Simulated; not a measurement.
# Zn2Mg, r2SCAN: a self-consistent calculation at fixed positions

Program: an electronic-structure code (development build), plane waves with its own PAW datasets. The cell is a crystal's, with a point defect. It was generated, and needn't be a real material.

## Input

Lengths are in Å, energies in eV and positions fractional. Keys for the starting density, mixing and convergence are left out.

```yaml
crystal:
  lattice:
    - [0.084342, 3.336133, 3.385568]
    - [3.624163, 0.02641, 3.4435]
    - [3.543412, 3.313314, 0.107161]
  atoms:
    - { symbol: Zn, position: [0.286489, 0.205814, 0.272919] }
    - { symbol: Zn, position: [0.78152, 0.762334, 0.725223] }
    - { symbol: Mg, position: [0.529267, 0.475081, 0.489949] }
kpoints:
  mp_grid: { grid: [5, 5, 5], shift: [0.5, 0.0, 0.0] }
magnetization:
  spin_polarized: false
scf:
  occupations: { method: cold, width: 0.0967 }
  lower_state_search: "off"
hamiltonian:
  pseudopotentials: { kind: paw }
  xc: r2scan
basis:
  ecutwfc: 500
```

## Result

- Free energy: -8576.3897 eV per cell, -2858.7966 eV per atom (its zero depends on the PAW datasets)
- Energy extrapolated to zero smearing: -8576.3885 eV per cell
- Valence electrons: 34
- k-points at the start of the run: 63
- Spin: not polarised

Electrons near each atom are the smooth valence density's integral over a sphere (radii in Å: Zn 1.40, Mg 1.40). The spheres may overlap, only waves up to 11 Å⁻¹ are summed, and the values aren't ionic charges.

| Atom | Electrons |
|---|---|
| Zn 1 | 10.95 |
| Zn 2 | 10.96 |
| Mg 3 | 8.78 |

Long-wave Fourier components of the smooth valence density, as its integral over the cell times exp(-iG·r), in electrons:

| h k l | d, Å | Re | Im |
|---|---|---|---|
| 1 1 1 | 4.008 | -8.09 | -0.27 |
| 0 1 0 | 3.965 | -4.35 | -0.89 |
| 1 0 0 | 3.883 | -7.94 | 1.48 |
| 0 0 1 | 3.846 | -10.5 | -0.51 |
| 0 1 1 | 3.538 | -10.8 | -0.27 |
| 1 1 0 | 3.358 | -10.1 | 1.80 |
| 1 0 1 | 3.311 | -9.77 | 2.72 |
| 1 2 1 | 2.496 | 21.1 | 1.11 |
| 1 1 2 | 2.418 | 20.9 | -0.86 |
| 1 -1 0 | 2.417 | 19.7 | -6.58 |
| 1 0 -1 | 2.380 | 20.3 | -4.70 |
| 2 1 1 | 2.375 | 20.1 | -5.53 |
| 0 1 -1 | 2.341 | 19.8 | 1.87 |
| 1 2 2 | 2.142 | -5.23 | -1.51 |

This state isn't known to be the ground state.
